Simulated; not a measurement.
# F5SNaMnCs2, PBE: a self-consistent calculation at fixed positions

Program: an electronic-structure code (development build), plane waves with its own PAW datasets. The cell is a crystal's, with a point defect. It was generated, and needn't be a real material.

## Input

Lengths are in Å, energies in eV and positions fractional. Keys for the starting density, mixing and convergence are left out.

```yaml
crystal:
  lattice:
    - [-0.023421, 4.579862, 4.577688]
    - [4.569015, -0.000154, 4.55442]
    - [4.58196, 4.56954, -0.013098]
  atoms:
    - { symbol: F, position: [0.784807, 0.185339, 0.220283] }
    - { symbol: S, position: [0.217345, 0.789553, 0.227935] }
    - { symbol: F, position: [0.206735, 0.778662, 0.801131] }
    - { symbol: F, position: [0.795672, 0.247156, 0.76574] }
    - { symbol: F, position: [0.224565, 0.201484, 0.805238] }
    - { symbol: F, position: [0.78188, 0.776163, 0.219671] }
    - { symbol: Na, position: [0.490034, 0.501121, 0.489331] }
    - { symbol: Mn, position: [0.025946, 0.995012, 0.988546], spin: 4.5 }
    - { symbol: Cs, position: [0.280157, 0.247092, 0.25618] }
    - { symbol: Cs, position: [0.777265, 0.746995, 0.725922] }
kpoints:
  mp_grid: { grid: [4, 4, 4], shift: [0.0, 0.0, 0.5] }
magnetization:
  spin_polarized: true
scf:
  occupations: { method: fermi_dirac }
hamiltonian:
  pseudopotentials: { kind: paw }
  xc: pbe
total_charge: -1
basis:
  ecutwfc: 420
```

## Result

- Free energy: -21672.4807 eV per cell, -2167.2481 eV per atom (its zero depends on the PAW datasets)
- Energy extrapolated to zero smearing: -21672.4636 eV per cell
- Valence electrons: 84
- k-points at the start of the run: 32
- Spin: collinear
- Total spin moment of the cell: about 4.0 μB

Electrons near each atom are the smooth valence density's integral over a sphere (radii in Å: F 0.96, S 1.32, Na 1.40, Mn 1.40, Cs 1.40). The spheres may overlap, only waves up to 11 Å⁻¹ are summed, and the values aren't ionic charges. The spin moments are the program's own, from other spheres that don't overlap.

| Atom | Electrons | Spin moment, μB |
|---|---|---|
| F 1 | 6.72 | 0.03 |
| S 2 | 5.75 | 0.02 |
| F 3 | 6.74 | 0.05 |
| F 4 | 6.69 | 0.02 |
| F 5 | 6.75 | 0.06 |
| F 6 | 6.69 | 0.03 |
| Na 7 | 8.29 | 0.00 |
| Mn 8 | 15.52 | 3.03 |
| Cs 9 | 6.75 | 0.01 |
| Cs 10 | 6.75 | 0.01 |

Long-wave Fourier components of the smooth valence density, as its integral over the cell times exp(-iG·r), in electrons:

| h k l | d, Å | Re | Im |
|---|---|---|---|
| 1 0 0 | 5.308 | 13.2 | -0.89 |
| 0 0 1 | 5.292 | 12.0 | 1.47 |
| 0 1 0 | 5.272 | 13.2 | -0.71 |
| 1 1 1 | 5.272 | 15.0 | -0.29 |
| 0 1 1 | 4.587 | 21.9 | -0.68 |
| 1 0 1 | 4.575 | 24.5 | 0.37 |
| 1 1 0 | 4.572 | 20.7 | -0.17 |
| 1 0 -1 | 3.251 | 12.3 | -6.57 |
| 1 -1 0 | 3.243 | 17.4 | -2.81 |
| 2 1 1 | 3.238 | 16.7 | 1.19 |
| 1 1 2 | 3.236 | 17.6 | 1.64 |
| 0 1 -1 | 3.231 | 17.1 | -0.08 |
| 1 2 1 | 3.226 | 12.7 | -4.74 |
| 1 -1 -1 | 2.773 | -0.86 | 0.57 |

This state isn't known to be the ground state.
